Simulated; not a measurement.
# Se8Si4, PBE: a self-consistent calculation at fixed positions

Program: an electronic-structure code (development build), plane waves with its own PAW datasets. The cell is a slab in vacuum. It was generated, and needn't be a real material.

## Input

Lengths are in Å, energies in eV and positions fractional. Keys for the starting density, mixing and convergence are left out.

```yaml
crystal:
  lattice:
    - [6.389336, 0.0, 0.0]
    - [0.802807, -6.263978, 0.0]
    - [0.0, 0.0, 23.72364076]
  atoms:
    - { symbol: Se, position: [0.596206, 0.408016, 0.42926717] }
    - { symbol: Se, position: [0.122102, 0.891845, 0.59644513] }
    - { symbol: Se, position: [0.904565, 0.08764, 0.39616895] }
    - { symbol: Se, position: [0.425433, 0.5667, 0.57459448] }
    - { symbol: Se, position: [0.280444, 0.689504, 0.35829239] }
    - { symbol: Se, position: [0.798168, 0.1855, 0.53388856] }
    - { symbol: Se, position: [0.22482, 0.767463, 0.4681713] }
    - { symbol: Se, position: [0.731732, 0.285141, 0.64170761] }
    - { symbol: Si, position: [0.49431, 0.975194, 0.41986171] }
    - { symbol: Si, position: [0.035288, 0.473657, 0.58809547] }
    - { symbol: Si, position: [0.021811, 0.477234, 0.4085523] }
    - { symbol: Si, position: [0.538693, 0.977981, 0.58899872] }
kpoints:
  mp_grid: { grid: [3, 3, 1], shift: [0.0, 0.0, 0.0] }
magnetization:
  spin_polarized: false
scf:
  occupations: { method: fermi_dirac, width: 0.0734 }
  lower_state_search: "off"
hamiltonian:
  pseudopotentials: { kind: paw }
  xc: pbe
efield:
  axis: 3
  dipole_correction: true
basis:
  ecutwfc: 420
```

## Result

- Free energy: -46287.3375 eV per cell, -3857.2781 eV per atom (its zero depends on the PAW datasets)
- Energy extrapolated to zero smearing: -46287.2204 eV per cell
- Valence electrons: 144
- k-points at the start of the run: 5
- Spin: not polarised

Electrons near each atom are the smooth valence density's integral over a sphere (radii in Å: Se 1.40, Si 1.40). The spheres may overlap, only waves up to 11 Å⁻¹ are summed, and the values aren't ionic charges.

| Atom | Electrons |
|---|---|
| Se 1 | 14.71 |
| Se 2 | 14.76 |
| Se 3 | 14.74 |
| Se 4 | 14.79 |
| Se 5 | 14.82 |
| Se 6 | 14.77 |
| Se 7 | 14.81 |
| Se 8 | 14.79 |
| Si 9 | 2.74 |
| Si 10 | 2.77 |
| Si 11 | 2.81 |
| Si 12 | 2.80 |

Long-wave Fourier components of the smooth valence density, as its integral over the cell times exp(-iG·r), in electrons:

| h k l | d, Å | Re | Im |
|---|---|---|---|
| 0 0 1 | 23.724 | -119 | 0.07 |
| 0 0 2 | 11.862 | 57.1 | -0.51 |
| 0 0 3 | 7.908 | 6.60 | 1.34 |
| 1 0 0 | 6.338 | -0.26 | -0.89 |
| 0 1 0 | 6.264 | -2.94 | -0.14 |
| 1 0 1 | 6.123 | -10.3 | 0.01 |
| 1 0 -1 | 6.123 | 11.6 | 1.79 |
| 0 1 1 | 6.056 | 12.9 | 0.72 |
| 0 1 -1 | 6.056 | -9.30 | -1.16 |
| 0 0 4 | 5.931 | -43.3 | -2.10 |
| 1 0 2 | 5.590 | 8.74 | 0.28 |
| 1 0 -2 | 5.590 | -12.1 | -1.96 |
| 0 1 2 | 5.539 | -10.6 | -0.47 |
| 0 1 -2 | 5.539 | 11.4 | 2.43 |

This state isn't known to be the ground state.
